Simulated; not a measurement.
# F, PBE: a self-consistent calculation at fixed positions

Program: an electronic-structure code (development build), plane waves with its own PAW datasets. The system is an isolated atom, molecule or cluster in a periodic box.

## Input

Lengths are in Å, energies in eV and positions fractional. Keys for the starting density, mixing and convergence are left out.

```yaml
crystal:
  lattice:
    - [9.358029, 0.0, 0.0]
    - [0.0, 8.491154, 0.0]
    - [0.0, 0.0, 6.791849]
  atoms:
    - { symbol: F, position: [0.842868, 0.292244, 0.673737] }
kpoints:
  mp_grid: { grid: [1, 1, 1], shift: [0.0, 0.0, 0.0] }
magnetization:
  spin_polarized: false
scf:
  occupations: { method: fermi_dirac }
  lower_state_search: "off"
hamiltonian:
  pseudopotentials: { kind: paw }
  xc: pbe
basis:
  ecutwfc: 420
```

## Result

- Free energy: -804.0294 eV per cell, -804.0294 eV per atom (its zero depends on the PAW datasets)
- Energy extrapolated to zero smearing: -803.8942 eV per cell
- Valence electrons: 7
- k-points at the start of the run: 1
- Spin: not polarised

Electrons near each atom are the smooth valence density's integral over a sphere (radii in Å: F 0.96). The spheres may overlap, only waves up to 11 Å⁻¹ are summed, and the values aren't ionic charges.

| Atom | Electrons |
|---|---|
| F 1 | 6.24 |

Long-wave Fourier components of the smooth valence density, as its integral over the cell times exp(-iG·r), in electrons:

| h k l | d, Å | Re | Im |
|---|---|---|---|
| 1 0 0 | 9.358 | 3.74 | 5.66 |
| 0 1 0 | 8.491 | -1.77 | -6.50 |
| 0 0 1 | 6.792 | -3.04 | 5.85 |
| 1 1 0 | 6.288 | 4.31 | -4.90 |
| 1 -1 0 | 6.288 | -6.20 | 2.04 |
| 1 0 1 | 5.497 | -6.36 | 0.67 |
| 1 0 -1 | 5.497 | 3.11 | -5.59 |
| 0 1 1 | 5.304 | 6.21 | 1.35 |
| 0 1 -1 | 5.304 | -4.67 | 4.30 |
| 2 0 0 | 4.679 | -2.43 | 5.69 |
| 1 1 1 | 4.614 | 2.23 | 5.74 |
| 1 1 -1 | 4.614 | -5.98 | -1.48 |
| 1 -1 1 | 4.614 | 0.99 | -6.08 |
| 1 -1 -1 | 4.614 | 4.41 | 4.31 |

This state isn't known to be the ground state.
